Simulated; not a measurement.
# B, PBE: a self-consistent calculation at fixed positions

Program: an electronic-structure code (development build), plane waves with its own PAW datasets. The system is an isolated atom, molecule or cluster in a periodic box.

## Input

Lengths are in Å, energies in eV and positions fractional. Keys for the starting density, mixing and convergence are left out.

```yaml
crystal:
  lattice:
    - [8.943968, 0.0, 0.0]
    - [0.0, 9.460592, 0.0]
    - [0.0, 0.0, 8.591884]
  atoms:
    - { symbol: B, position: [0.826124, 0.708832, 0.950311] }
kpoints:
  mp_grid: { grid: [1, 1, 1], shift: [0.0, 0.0, 0.0] }
magnetization:
  spin_polarized: false
scf:
  occupations: { method: fermi_dirac, width: 0.0179 }
  lower_state_search: "off"
hamiltonian:
  pseudopotentials: { kind: paw }
  xc: pbe
basis:
  ecutwfc: 420
```

## Result

- Free energy: -149.2585 eV per cell, -149.2585 eV per atom (its zero depends on the PAW datasets)
- Energy extrapolated to zero smearing: -149.2343 eV per cell
- Valence electrons: 3
- k-points at the start of the run: 1
- Spin: not polarised

Electrons near each atom are the smooth valence density's integral over a sphere (radii in Å: B 1.15). The spheres may overlap, only waves up to 11 Å⁻¹ are summed, and the values aren't ionic charges.

| Atom | Electrons |
|---|---|
| B 1 | 1.88 |

Long-wave Fourier components of the smooth valence density, as its integral over the cell times exp(-iG·r), in electrons:

| h k l | d, Å | Re | Im |
|---|---|---|---|
| 0 1 0 | 9.461 | -0.69 | 2.60 |
| 1 0 0 | 8.944 | 1.22 | 2.36 |
| 0 0 1 | 8.592 | 2.51 | 0.81 |
| 1 1 0 | 6.499 | -2.34 | 0.52 |
| 1 -1 0 | 6.499 | 1.77 | -1.61 |
| 0 1 1 | 6.360 | -1.28 | 2.00 |
| 0 1 -1 | 6.360 | 0.13 | 2.37 |
| 1 0 1 | 6.196 | 0.39 | 2.32 |
| 1 0 -1 | 6.196 | 1.67 | 1.65 |
| 1 1 1 | 5.183 | -2.11 | -0.20 |
| 1 1 -1 | 5.183 | -1.83 | 1.08 |
| 1 -1 1 | 5.183 | 1.93 | -0.88 |
| 1 -1 -1 | 5.183 | 1.06 | -1.84 |
| 0 2 0 | 4.730 | -1.72 | -0.98 |

This state isn't known to be the ground state.
